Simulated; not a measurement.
# Ta2O7K2Sr, a composed functional: a self-consistent calculation at fixed positions

Program: an electronic-structure code (development build), plane waves with its own PAW datasets. The cell is disordered. It was generated, and needn't be a real material.

## Input

Lengths are in Å, energies in eV and positions fractional. Keys for the starting density, mixing and convergence are left out.

```yaml
crystal:
  lattice:
    - [5.938949, -0.491807, -0.661741]
    - [-0.141464, 4.90354, -0.178948]
    - [-0.31056, 0.18713, 6.82006]
  atoms:
    - { symbol: Ta, position: [0.143446, 0.644046, 0.312881] }
    - { symbol: Ta, position: [0.583857, 0.314599, 0.360361] }
    - { symbol: O, position: [0.582304, 0.833513, 0.253028] }
    - { symbol: O, position: [0.510347, 0.725289, 0.502852] }
    - { symbol: O, position: [0.246363, 0.300189, 0.114027] }
    - { symbol: O, position: [0.335973, 0.17243, 0.900621] }
    - { symbol: O, position: [0.375233, 0.004319, 0.119696] }
    - { symbol: O, position: [0.680757, 0.534271, 0.073677] }
    - { symbol: O, position: [0.641034, 0.014346, 0.631979] }
    - { symbol: K, position: [0.346243, 0.672013, 0.825277] }
    - { symbol: K, position: [0.856366, 0.025517, 0.012123] }
    - { symbol: Sr, position: [0.04433, 0.131622, 0.576208] }
kpoints:
  mp_grid: { grid: [3, 4, 3], shift: [0.0, 0.0, 0.5] }
magnetization:
  spin_polarized: false
scf:
  occupations: { method: fermi_dirac }
  lower_state_search: "off"
hamiltonian:
  pseudopotentials: { kind: paw }
  xc: { exchange: b88, correlation: none }
basis:
  ecutwfc: 420
```

## Result

- Free energy: -30155.5617 eV per cell, -2512.9635 eV per atom (its zero depends on the PAW datasets)
- Energy extrapolated to zero smearing: -30155.4115 eV per cell
- Valence electrons: 96
- k-points at the start of the run: 19
- Spin: not polarised

Electrons near each atom are the smooth valence density's integral over a sphere (radii in Å: Ta 1.40, O 0.95, K 1.40, Sr 1.40). The spheres may overlap, only waves up to 11 Å⁻¹ are summed, and the values aren't ionic charges.

| Atom | Electrons |
|---|---|
| Ta 1 | 10.84 |
| Ta 2 | 10.70 |
| O 3 | 5.46 |
| O 4 | 5.50 |
| O 5 | 5.52 |
| O 6 | 5.51 |
| O 7 | 5.52 |
| O 8 | 5.45 |
| O 9 | 5.51 |
| K 10 | 7.99 |
| K 11 | 7.94 |
| Sr 12 | 8.16 |

Long-wave Fourier components of the smooth valence density, as the integral over the cell of the density times exp(-iG·r), in electrons:

| h k l | d, Å | Re | Im |
|---|---|---|---|
| 0 0 1 | 6.742 | 1.23 | -16.6 |
| 1 0 0 | 5.886 | -17.6 | -7.00 |
| 0 1 0 | 4.879 | 6.45 | -0.88 |
| 1 0 -1 | 4.832 | -1.44 | -8.66 |
| 1 0 1 | 4.121 | 1.49 | -1.31 |
| 0 1 -1 | 4.001 | 0.78 | -12.1 |
| 1 -1 0 | 3.975 | 0.43 | 9.13 |
| 0 1 1 | 3.907 | 4.25 | 5.39 |
| 1 1 0 | 3.570 | 2.26 | 0.75 |
| 1 -1 -1 | 3.563 | 17.8 | -9.92 |
| 0 0 2 | 3.371 | 3.85 | -1.43 |
| 1 1 -1 | 3.317 | -11.0 | -4.97 |
| 1 -1 1 | 3.301 | -1.32 | -1.68 |
| 1 0 -2 | 3.150 | -2.88 | 11.6 |

This state isn't known to be the ground state.
